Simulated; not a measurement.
# Pb4Br8, PBEsol: a self-consistent calculation at fixed positions

Program: an electronic-structure code (development build), plane waves with its own PAW datasets. The cell is strained, with displaced atoms. It was generated, and needn't be a real material. It carries a charge of -2 e.

## Input

Lengths are in Å, energies in eV and positions fractional. Keys for the starting density, mixing and convergence are left out.

```yaml
crystal:
  lattice:
    - [9.607079, 0.105544, -0.028868]
    - [0.089956, 8.03724, 0.118201]
    - [-0.014538, 0.06984, 4.809144]
  atoms:
    - { symbol: Pb, position: [0.091035, 0.264173, 0.275609] }
    - { symbol: Pb, position: [0.920888, 0.748683, 0.803194] }
    - { symbol: Pb, position: [0.584197, 0.215303, 0.755787] }
    - { symbol: Pb, position: [0.397139, 0.821738, 0.268717] }
    - { symbol: Br, position: [0.084717, 0.85653, 0.229491] }
    - { symbol: Br, position: [0.944475, 0.100276, 0.750238] }
    - { symbol: Br, position: [0.564637, 0.653319, 0.727036] }
    - { symbol: Br, position: [0.411183, 0.37011, 0.251779] }
    - { symbol: Br, position: [0.811289, 0.485518, 0.283465] }
    - { symbol: Br, position: [0.167455, 0.550399, 0.775934] }
    - { symbol: Br, position: [0.351824, 0.061841, 0.745681] }
    - { symbol: Br, position: [0.688584, 0.984986, 0.318259] }
kpoints:
  mp_grid: { grid: [2, 3, 4], shift: [0.5, 0.5, 0.0] }
magnetization:
  spin_polarized: false
scf:
  occupations: { method: fermi_dirac }
  lower_state_search: "off"
hamiltonian:
  pseudopotentials: { kind: paw }
  xc: pbesol
total_charge: -2
basis:
  ecutwfc: 420
```

## Result

- Free energy: -68905.9587 eV per cell, -5742.1632 eV per atom (its zero depends on the PAW datasets)
- Energy extrapolated to zero smearing: -68905.8439 eV per cell
- Valence electrons: 114
- k-points at the start of the run: 12
- Spin: not polarised

Electrons near each atom are the smooth valence density's integral over a sphere (radii in Å: Pb 1.40, Br 1.40). The spheres may overlap, only waves up to 11 Å⁻¹ are summed, and the values aren't ionic charges.

| Atom | Electrons |
|---|---|
| Pb 1 | 11.86 |
| Pb 2 | 11.94 |
| Pb 3 | 11.94 |
| Pb 4 | 11.89 |
| Br 5 | 6.15 |
| Br 6 | 6.13 |
| Br 7 | 6.07 |
| Br 8 | 6.07 |
| Br 9 | 6.04 |
| Br 10 | 6.08 |
| Br 11 | 6.16 |
| Br 12 | 6.07 |

Long-wave Fourier components of the smooth valence density, as the integral over the cell of the density times exp(-iG·r), in electrons:

| h k l | d, Å | Re | Im |
|---|---|---|---|
| 1 0 0 | 9.605 | 0.27 | -2.79 |
| 0 1 0 | 8.033 | 7.71 | 0.51 |
| 1 1 0 | 6.231 | -4.24 | 3.36 |
| 1 -1 0 | 6.096 | -2.91 | -3.77 |
| 0 0 1 | 4.808 | -1.67 | 0.00 |
| 2 0 0 | 4.803 | 18.8 | 0.34 |
| 1 0 -1 | 4.310 | 17.2 | 0.70 |
| 1 0 1 | 4.288 | -9.06 | -1.63 |
| 0 1 1 | 4.180 | -2.37 | 3.77 |
| 2 1 0 | 4.163 | -16.1 | 2.93 |
| 2 -1 0 | 4.082 | 23.3 | 3.63 |
| 0 1 -1 | 4.073 | -0.12 | 3.16 |
| 0 2 0 | 4.017 | -19.6 | 1.26 |
| 1 1 1 | 3.841 | -23.5 | 7.06 |

This state isn't known to be the ground state.
